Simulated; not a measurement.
# Nb4O12K4, PBE +U: a self-consistent calculation at fixed positions

Program: an electronic-structure code (development build), plane waves with its own PAW datasets. The cell is a crystal's, with a point defect. It was generated, and needn't be a real material.

## Input

Lengths are in Å, energies in eV and positions fractional. Keys for the starting density, mixing and convergence are left out.

```yaml
crystal:
  lattice:
    - [4.07576454, 4.07576454, 0.0]
    - [-4.07576454, 4.07576454, 0.0]
    - [0.0, 0.0, 8.15152908]
  atoms:
    - { symbol: Nb, position: [0.0, 0.0, 0.0], spin: 1.0 }
    - { symbol: Nb, position: [0.0, 0.0, 0.5] }
    - { symbol: Nb, position: [0.5, 0.5, 0.0] }
    - { symbol: Nb, position: [0.5, 0.5, 0.5] }
    - { symbol: O, position: [0.266674348, 0.733325652, 0.0] }
    - { symbol: O, position: [0.25, 0.75, 0.5] }
    - { symbol: O, position: [0.733325652, 0.266674348, 0.0] }
    - { symbol: O, position: [0.75, 0.25, 0.5] }
    - { symbol: O, position: [0.266674348, 0.266674348, 0.0] }
    - { symbol: O, position: [0.25, 0.25, 0.5] }
    - { symbol: O, position: [0.733325652, 0.733325652, 0.0] }
    - { symbol: O, position: [0.75, 0.75, 0.5] }
    - { symbol: O, position: [0.0, 0.0, 0.266674348] }
    - { symbol: O, position: [0.0, 0.0, 0.733325652] }
    - { symbol: O, position: [0.5, 0.5, 0.25] }
    - { symbol: O, position: [0.5, 0.5, 0.75] }
    - { symbol: K, position: [0.5, 0.0, 0.25] }
    - { symbol: K, position: [0.5, 0.0, 0.75] }
    - { symbol: K, position: [0.0, 0.5, 0.25] }
    - { symbol: K, position: [0.0, 0.5, 0.75] }
kpoints:
  mp_grid: { grid: [3, 3, 3], shift: [0.0, 0.0, 0.5] }
magnetization:
  spin_polarized: true
scf:
  occupations: { method: gaussian, width: 0.0977 }
hamiltonian:
  pseudopotentials: { kind: paw }
  xc: pbe
  hubbard:
    projectors: all-electron-ortho-atomic
    sites: [{ species: Nb, l: d, u_eff: 5.52 }]
basis:
  ecutwfc: 420
total_charge: -1
```

## Result

- Free energy: -31155.8777 eV per cell, -1557.7939 eV per atom (its zero depends on the PAW datasets)
- Energy extrapolated to zero smearing: -31155.8777 eV per cell
- Valence electrons: 161
- k-points at the start of the run: 14 (the crystal's symmetry wasn't imposed)
- Spin: collinear
- Total spin moment of the cell: about 1.0 μB

Electrons near each atom are the smooth valence density's integral over a sphere (radii in Å: Nb 1.40, O 0.95, K 1.40). The spheres may overlap, only waves up to 11 Å⁻¹ are summed, and the values aren't ionic charges. The spin moments are the program's own, from other spheres that don't overlap.

| Atom | Electrons | Spin moment, μB |
|---|---|---|
| Nb 1 | 11.09 | 0.57 |
| Nb 2 | 11.98 | 0.02 |
| Nb 3 | 12.36 | 0.02 |
| Nb 4 | 11.59 | 0.01 |
| O 5 | 5.78 | -0.01 |
| O 6 | 5.76 | 0.00 |
| O 7 | 5.78 | -0.01 |
| O 8 | 5.76 | 0.00 |
| O 9 | 5.78 | -0.01 |
| O 10 | 5.76 | 0.00 |
| O 11 | 5.78 | -0.01 |
| O 12 | 5.76 | 0.00 |
| O 13 | 5.78 | -0.01 |
| O 14 | 5.78 | -0.01 |
| O 15 | 5.76 | 0.00 |
| O 16 | 5.76 | 0.00 |
| K 17 | 7.92 | 0.00 |
| K 18 | 7.92 | 0.00 |
| K 19 | 7.92 | 0.00 |
| K 20 | 7.92 | 0.00 |

Long-wave Fourier components of the smooth valence density, as its integral over the cell times exp(-iG·r), in electrons:

| h k l | d, Å | Re | Im |
|---|---|---|---|
| 0 0 1 | 8.152 | -1.21 | 0.00 |
| 0 1 0 | 5.764 | -2.44 | 0.00 |
| 1 0 0 | 5.764 | -2.38 | 0.00 |
| 0 1 1 | 4.706 | -3.49 | 0.00 |
| 0 1 -1 | 4.706 | -3.49 | 0.00 |
| 1 0 1 | 4.706 | -3.45 | 0.00 |
| 1 0 -1 | 4.706 | -3.45 | 0.00 |
| 0 0 2 | 4.076 | 29.9 | 0.00 |
| 1 1 0 | 4.076 | 30.0 | 0.00 |
| 1 -1 0 | 4.076 | 30.0 | 0.00 |
| 1 1 1 | 3.646 | -0.78 | 0.00 |
| 1 1 -1 | 3.646 | -0.78 | 0.00 |
| 1 -1 1 | 3.646 | -0.78 | 0.00 |
| 1 -1 -1 | 3.646 | -0.78 | 0.00 |

This state isn't known to be the ground state.
